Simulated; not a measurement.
# O6Se4Co4La4, r2SCAN: a self-consistent calculation at fixed positions

Program: an electronic-structure code (development build), plane waves with its own PAW datasets. The cell is a slab in vacuum. It was generated, and needn't be a real material.

## Input

Lengths are in Å, energies in eV and positions fractional. Keys for the starting density, mixing and convergence are left out.

```yaml
crystal:
  lattice:
    - [4.119044, 0.0, 0.0]
    - [0.131535, -3.903801, 0.0]
    - [0.0, 0.0, 28.231466]
  atoms:
    - { symbol: O, position: [0.949775, 0.453323, 0.136141] }
    - { symbol: O, position: [0.470713, 0.930859, 0.467866] }
    - { symbol: O, position: [0.440449, 0.952814, 0.135403] }
    - { symbol: O, position: [0.967606, 0.427699, 0.467302] }
    - { symbol: O, position: [0.95629, 0.934111, 0.298633] }
    - { symbol: O, position: [0.470531, 0.444224, 0.631893] }
    - { symbol: Se, position: [0.451824, 0.445072, 0.238231] }
    - { symbol: Se, position: [0.953258, 0.950518, 0.569554] }
    - { symbol: Se, position: [0.939145, 0.949669, 0.0327] }
    - { symbol: Se, position: [0.470378, 0.451693, 0.36394] }
    - { symbol: Co, position: [0.960569, 0.449359, 0.301152] }
    - { symbol: Co, position: [0.465976, 0.920348, 0.632212] }
    - { symbol: Co, position: [0.466665, 0.958167, 0.300188] }
    - { symbol: Co, position: [0.97374, 0.445788, 0.632104] }
    - { symbol: La, position: [0.94844, 0.948207, 0.177527] }
    - { symbol: La, position: [0.47525, 0.451474, 0.510079] }
    - { symbol: La, position: [0.457236, 0.450779, 0.092198] }
    - { symbol: La, position: [0.974437, 0.93211, 0.423006] }
kpoints:
  mp_grid: { grid: [5, 5, 1], shift: [0.5, 0.5, 0.0] }
magnetization:
  spin_polarized: false
scf:
  occupations: { method: fermi_dirac }
  lower_state_search: "off"
hamiltonian:
  pseudopotentials: { kind: paw }
  xc: r2scan
basis:
  ecutwfc: 500
```

## Result

- Free energy: -70924.9731 eV per cell, -3940.2763 eV per atom (its zero depends on the PAW datasets)
- Energy extrapolated to zero smearing: -70924.6832 eV per cell
- Valence electrons: 212
- k-points at the start of the run: 13
- Spin: not polarised

Electrons near each atom are the smooth valence density's integral over a sphere (radii in Å: O 0.95, Se 1.40, Co 1.39, La 1.40). The spheres may overlap, only waves up to 11 Å⁻¹ are summed, and the values aren't ionic charges.

| Atom | Electrons |
|---|---|
| O 1 | 5.78 |
| O 2 | 5.78 |
| O 3 | 5.78 |
| O 4 | 5.77 |
| O 5 | 5.69 |
| O 6 | 5.66 |
| Se 7 | 15.10 |
| Se 8 | 15.10 |
| Se 9 | 14.85 |
| Se 10 | 15.13 |
| Co 11 | 16.64 |
| Co 12 | 16.57 |
| Co 13 | 16.49 |
| Co 14 | 16.33 |
| La 15 | 8.31 |
| La 16 | 8.29 |
| La 17 | 8.26 |
| La 18 | 8.24 |

Long-wave Fourier components of the smooth valence density, as its integral over the cell times exp(-iG·r), in electrons:

| h k l | d, Å | Re | Im |
|---|---|---|---|
| 0 0 1 | 28.232 | -57.7 | -64.3 |
| 0 0 2 | 14.116 | -5.12 | -38.5 |
| 0 0 3 | 9.411 | 38.9 | 29.8 |
| 0 0 4 | 7.058 | -24.3 | -34.7 |
| 0 0 5 | 5.646 | -4.36 | -30.1 |
| 0 0 6 | 4.705 | 14.0 | 48.2 |
| 1 0 0 | 4.117 | -0.73 | 2.81 |
| 1 0 1 | 4.074 | 6.15 | 13.4 |
| 1 0 -1 | 4.074 | 10.1 | -8.61 |
| 0 0 7 | 4.033 | -1.63 | -36.4 |
| 1 0 2 | 3.952 | 23.2 | -3.32 |
| 1 0 -2 | 3.952 | 18.0 | 18.0 |
| 0 1 0 | 3.904 | -0.82 | 2.08 |
| 0 1 1 | 3.867 | 4.01 | 11.0 |

This state isn't known to be the ground state.
